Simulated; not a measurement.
# Co4Rh4As3P, r2SCAN: a self-consistent calculation at fixed positions

Program: an electronic-structure code (development build), plane waves with its own PAW datasets. The cell is a crystal's, with a point defect. It was generated, and needn't be a real material.

## Input

Lengths are in Å, energies in eV and positions fractional. Keys for the starting density, mixing and convergence are left out.

```yaml
crystal:
  lattice:
    - [5.741928, -0.107638, -0.014884]
    - [-0.068133, 3.723511, 0.162161]
    - [-0.017678, 0.304279, 7.333966]
  atoms:
    - { symbol: Co, position: [0.86861, 0.286757, 0.040082] }
    - { symbol: Co, position: [0.654456, 0.738528, 0.562849] }
    - { symbol: Co, position: [0.369909, 0.17838, 0.427873] }
    - { symbol: Co, position: [0.164903, 0.771435, 0.925065] }
    - { symbol: Rh, position: [0.932938, 0.234505, 0.643876] }
    - { symbol: Rh, position: [0.510671, 0.697737, 0.174673] }
    - { symbol: Rh, position: [0.519156, 0.150731, 0.853056] }
    - { symbol: Rh, position: [0.997362, 0.808925, 0.323754] }
    - { symbol: As, position: [0.236821, 0.245335, 0.125875] }
    - { symbol: As, position: [0.250917, 0.712177, 0.653359] }
    - { symbol: As, position: [0.73427, 0.193117, 0.367954] }
    - { symbol: P, position: [0.737038, 0.724742, 0.87241] }
kpoints:
  mp_grid: { grid: [3, 5, 3], shift: [0.5, 0.0, 0.5] }
magnetization:
  spin_polarized: false
scf:
  occupations: { method: fermi_dirac }
  lower_state_search: "off"
hamiltonian:
  pseudopotentials: { kind: paw }
  xc: r2scan
basis:
  ecutwfc: 500
```

## Result

- Free energy: -61540.4631 eV per cell, -5128.3719 eV per atom (its zero depends on the PAW datasets)
- Energy extrapolated to zero smearing: -61540.3011 eV per cell
- Valence electrons: 186
- k-points at the start of the run: 23
- Spin: not polarised

Electrons near each atom are the smooth valence density's integral over a sphere (radii in Å: Co 1.39, Rh 1.40, As 1.40, P 1.39). The spheres may overlap, only waves up to 11 Å⁻¹ are summed, and the values aren't ionic charges.

| Atom | Electrons |
|---|---|
| Co 1 | 17.23 |
| Co 2 | 17.26 |
| Co 3 | 17.12 |
| Co 4 | 17.25 |
| Rh 5 | 16.48 |
| Rh 6 | 16.48 |
| Rh 7 | 16.77 |
| Rh 8 | 16.58 |
| As 9 | 14.81 |
| As 10 | 14.58 |
| As 11 | 15.25 |
| P 12 | 5.60 |

Long-wave Fourier components of the smooth valence density, as its integral over the cell times exp(-iG·r), in electrons:

| h k l | d, Å | Re | Im |
|---|---|---|---|
| 0 0 1 | 7.314 | -4.10 | -6.37 |
| 1 0 0 | 5.739 | -2.69 | -0.82 |
| 1 0 -1 | 4.521 | 3.76 | -13.2 |
| 1 0 1 | 4.509 | 8.77 | -11.2 |
| 0 1 0 | 3.712 | 14.0 | -5.89 |
| 0 0 2 | 3.657 | 12.5 | -2.79 |
| 0 1 1 | 3.429 | -15.7 | -6.60 |
| 0 1 -1 | 3.202 | 1.62 | -5.03 |
| 1 -1 0 | 3.170 | -16.1 | 0.70 |
| 1 0 -2 | 3.088 | 1.29 | 9.48 |
| 1 0 2 | 3.080 | 1.69 | -0.92 |
| 1 1 0 | 3.066 | 10.6 | -4.77 |
| 1 -1 -1 | 2.990 | -11.6 | 21.0 |
| 1 1 1 | 2.899 | 10.9 | 1.41 |

This state isn't known to be the ground state.
